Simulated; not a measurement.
# Cs4F4, a composed functional: a self-consistent calculation at fixed positions

Program: an electronic-structure code (development build), plane waves with its own PAW datasets. The cell is strained, with displaced atoms. It was generated, and needn't be a real material.

## Input

Lengths are in Å, energies in eV and positions fractional. Keys for the starting density, mixing and convergence are left out.

```yaml
crystal:
  lattice:
    - [-2.910357, 0.007289, 2.918276]
    - [2.900387, -5.838747, 2.893729]
    - [2.928041, 5.880978, 2.950538]
  atoms:
    - { symbol: Cs, position: [0.979156, 0.002363, 0.99803] }
    - { symbol: Cs, position: [0.024128, 0.513032, 0.498177] }
    - { symbol: Cs, position: [0.498264, 0.013173, 0.492185] }
    - { symbol: Cs, position: [0.507594, 0.48683, 0.987936] }
    - { symbol: F, position: [0.008945, 0.26691, 0.768199] }
    - { symbol: F, position: [0.004644, 0.748886, 0.251803] }
    - { symbol: F, position: [0.499553, 0.2495, 0.257732] }
    - { symbol: F, position: [0.508908, 0.739443, 0.751518] }
kpoints:
  mp_grid: { grid: [5, 3, 3], shift: [0.5, 0.5, 0.0] }
magnetization:
  spin_polarized: false
scf:
  occupations: { method: fermi_dirac, width: 0.0157 }
  lower_state_search: "off"
hamiltonian:
  pseudopotentials: { kind: paw }
  xc: { exchange: r2scan, correlation: pbesol }
basis:
  ecutwfc: 500
```

## Result

- Free energy: -26040.2029 eV per cell, -3255.0254 eV per atom (its zero depends on the PAW datasets)
- Energy extrapolated to zero smearing: -26040.2029 eV per cell
- Valence electrons: 64
- k-points at the start of the run: 23
- Spin: not polarised

Electrons near each atom are the smooth valence density's integral over a sphere (radii in Å: Cs 1.40, F 0.96). The spheres may overlap, only waves up to 11 Å⁻¹ are summed, and the values aren't ionic charges.

| Atom | Electrons |
|---|---|
| Cs 1 | 6.72 |
| Cs 2 | 6.73 |
| Cs 3 | 6.72 |
| Cs 4 | 6.73 |
| F 5 | 6.74 |
| F 6 | 6.73 |
| F 7 | 6.74 |
| F 8 | 6.74 |

Long-wave Fourier components of the smooth valence density, as the integral over the cell of the density times exp(-iG·r), in electrons:

| h k l | d, Å | Re | Im |
|---|---|---|---|
| 0 0 1 | 6.781 | 0.45 | 0.15 |
| 0 1 0 | 6.716 | -1.24 | -0.65 |
| 0 1 -1 | 5.860 | -0.01 | 0.71 |
| 0 1 1 | 4.127 | -0.09 | -2.44 |
| 1 0 0 | 4.121 | -0.09 | -0.12 |
| 0 1 -2 | 3.545 | -0.70 | -0.24 |
| 1 0 1 | 3.529 | 0.64 | 1.16 |
| 0 2 -1 | 3.517 | 0.35 | 1.63 |
| 1 0 -1 | 3.515 | 1.09 | 1.46 |
| 1 1 0 | 3.513 | -0.73 | 1.87 |
| 1 -1 0 | 3.512 | 0.17 | -0.09 |
| 0 0 2 | 3.390 | -8.78 | 3.26 |
| 1 -1 1 | 3.377 | -8.98 | 2.41 |
| 1 1 -1 | 3.365 | -9.14 | -1.19 |

This state isn't known to be the ground state.
